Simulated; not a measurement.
# RbCuCs2F6, HSE06: a self-consistent calculation at fixed positions

Program: an electronic-structure code (development build), plane waves with its own PAW datasets. The cell is a known structure type with other elements put in, at an estimated volume. It was generated, and needn't be a real material.

## Input

Lengths are in Å, energies in eV and positions fractional. Keys for the starting density, mixing and convergence are left out.

```yaml
crystal:
  lattice:
    - [0.0, 4.664194, 4.664194]
    - [4.664194, 0.0, 4.664194]
    - [4.664194, 4.664194, 0.0]
  atoms:
    - { symbol: Rb, position: [0.5, 0.5, 0.5] }
    - { symbol: Cu, position: [0.0, 0.0, 0.0] }
    - { symbol: Cs, position: [0.25, 0.25, 0.25] }
    - { symbol: Cs, position: [0.75, 0.75, 0.75] }
    - { symbol: F, position: [0.7762, 0.2238, 0.2238] }
    - { symbol: F, position: [0.2238, 0.7762, 0.2238] }
    - { symbol: F, position: [0.2238, 0.7762, 0.7762] }
    - { symbol: F, position: [0.7762, 0.2238, 0.7762] }
    - { symbol: F, position: [0.2238, 0.2238, 0.7762] }
    - { symbol: F, position: [0.7762, 0.7762, 0.2238] }
kpoints:
  mp_grid: { grid: [2, 2, 2], shift: [0, 0, 0] }
magnetization:
  spin_polarized: false
scf:
  occupations: { method: cold, width: 0.011 }
hamiltonian:
  pseudopotentials: { kind: paw }
  xc: hse06
basis:
  ecutwfc: 420
```

## Result

The hybrid ran on the mesh above. Its free energy and density were then corrected to a 4×4×4 mesh, by adding the change that a PBE run showed between the two meshes.

- Free energy: -26097.7195 eV per cell, -2609.7719 eV per atom (its zero depends on the PAW datasets)
- Valence electrons: 88
- k-points at the start of the run: 3
- Spin: not polarised

Electrons near each atom are the smooth valence density's integral over a sphere (radii in Å: Rb 1.40, Cu 1.40, Cs 1.40, F 0.96). The spheres may overlap, only waves up to 11 Å⁻¹ are summed, and the values aren't ionic charges.

| Atom | Electrons |
|---|---|
| Rb 1 | 7.54 |
| Cu 2 | 18.25 |
| Cs 3 | 6.70 |
| Cs 4 | 6.70 |
| F 5 | 6.66 |
| F 6 | 6.66 |
| F 7 | 6.66 |
| F 8 | 6.66 |
| F 9 | 6.66 |
| F 10 | 6.66 |

Long-wave Fourier components of the smooth valence density, as its integral over the cell times exp(-iG·r), in electrons:

| h k l | d, Å | Re | Im |
|---|---|---|---|
| 0 0 1 | 5.386 | 16.7 | 0.00 |
| 0 1 0 | 5.386 | 16.7 | 0.00 |
| 1 0 0 | 5.386 | 16.7 | 0.00 |
| 1 1 1 | 5.386 | 16.7 | 0.00 |
| 0 1 1 | 4.664 | 25.4 | 0.00 |
| 1 0 1 | 4.664 | 25.4 | 0.00 |
| 1 1 0 | 4.664 | 25.4 | 0.00 |
| 0 1 -1 | 3.298 | 16.3 | 0.00 |
| 1 0 -1 | 3.298 | 16.3 | 0.00 |
| 1 1 2 | 3.298 | 16.3 | 0.00 |
| 1 2 1 | 3.298 | 16.3 | 0.00 |
| 1 -1 0 | 3.298 | 16.3 | 0.00 |
| 2 1 1 | 3.298 | 16.3 | 0.00 |
| 0 1 2 | 2.813 | 8.47 | 0.00 |

This state isn't known to be the ground state.
